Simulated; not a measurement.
# Tm2S4Na2, PBE +U: a self-consistent calculation at fixed positions

Program: an electronic-structure code (development build), plane waves with its own PAW datasets. The cell matches entry 4030531 of the Crystallography Open Database, at 1.005 times its volume per atom.

## Input

Lengths are in Å, energies in eV and positions fractional. Keys for the starting density, mixing and convergence are left out.

```yaml
crystal:
  lattice:
    - [0.0, 2.26479699, 13.20132498]
    - [3.92275372, 0.0, 0.0]
    - [0.0, -2.26480701, 6.60066249]
  atoms:
    - { symbol: Tm, position: [0.0, 0.0, 0.0], spin: 2.0 }
    - { symbol: Tm, position: [0.5, 0.5, 0.0], spin: -2.0 }
    - { symbol: S, position: [0.25731, 0.0, 0.25731] }
    - { symbol: S, position: [0.75731, 0.5, 0.25731] }
    - { symbol: S, position: [0.24269, 0.5, 0.74269] }
    - { symbol: S, position: [0.74269, 0.0, 0.74269] }
    - { symbol: Na, position: [0.0, 0.5, 0.5] }
    - { symbol: Na, position: [0.5, 0.0, 0.5] }
kpoints:
  mp_grid: { grid: [3, 5, 5], shift: [0.5, 0.0, 0.5] }
magnetization:
  spin_polarized: true
scf:
  occupations: { method: cold, width: 0.0456 }
hamiltonian:
  pseudopotentials: { kind: paw }
  xc: pbe
  hubbard:
    projectors: all-electron-ortho-atomic
    sites: [{ species: Tm, l: f, u_eff: 2.18 }]
basis:
  ecutwfc: 420
```

## Result

- Free energy: -32416.9815 eV per cell, -4052.1227 eV per atom (its zero depends on the PAW datasets)
- Energy extrapolated to zero smearing: -32416.9815 eV per cell
- Valence electrons: 88
- k-points at the start of the run: 24
- Spin: collinear
- Total spin moment of the cell: about 0.0 μB

Electrons near each atom are the smooth valence density's integral over a sphere (radii in Å: Tm 1.40, S 1.32, Na 1.40). The spheres may overlap, only waves up to 11 Å⁻¹ are summed, and the values aren't ionic charges. The spin moments are the program's own, from other spheres that don't overlap.

| Atom | Electrons | Spin moment, μB |
|---|---|---|
| Tm 1 | 20.74 | 1.81 |
| Tm 2 | 20.74 | -1.81 |
| S 3 | 5.40 | -0.02 |
| S 4 | 5.40 | 0.02 |
| S 5 | 5.40 | 0.02 |
| S 6 | 5.40 | -0.02 |
| Na 7 | 8.24 | 0.00 |
| Na 8 | 8.24 | 0.00 |

Long-wave Fourier components of the smooth valence density, as its integral over the cell times exp(-iG·r), in electrons:

| h k l | d, Å | Re | Im |
|---|---|---|---|
| 2 0 1 | 6.601 | 27.8 | 0.00 |
| 0 0 1 | 3.348 | 18.6 | 0.00 |
| 1 1 0 | 3.348 | 18.6 | 0.00 |
| 1 -1 0 | 3.348 | 18.6 | 0.00 |
| 4 0 2 | 3.300 | 34.7 | 0.00 |
| 1 1 1 | 3.213 | 34.1 | 0.00 |
| 1 -1 1 | 3.213 | 34.1 | 0.00 |
| 2 0 0 | 3.213 | 34.1 | 0.00 |
| 2 0 2 | 2.801 | 52.1 | 0.00 |
| 3 1 1 | 2.801 | 52.2 | 0.00 |
| 3 -1 1 | 2.801 | 52.2 | 0.00 |
| 3 1 2 | 2.579 | 14.1 | 0.00 |
| 3 -1 2 | 2.579 | 14.1 | 0.00 |
| 4 0 1 | 2.579 | 14.1 | 0.00 |

This state isn't known to be the ground state. An open f shell has many self-consistent states, and a run often ends in a higher one.
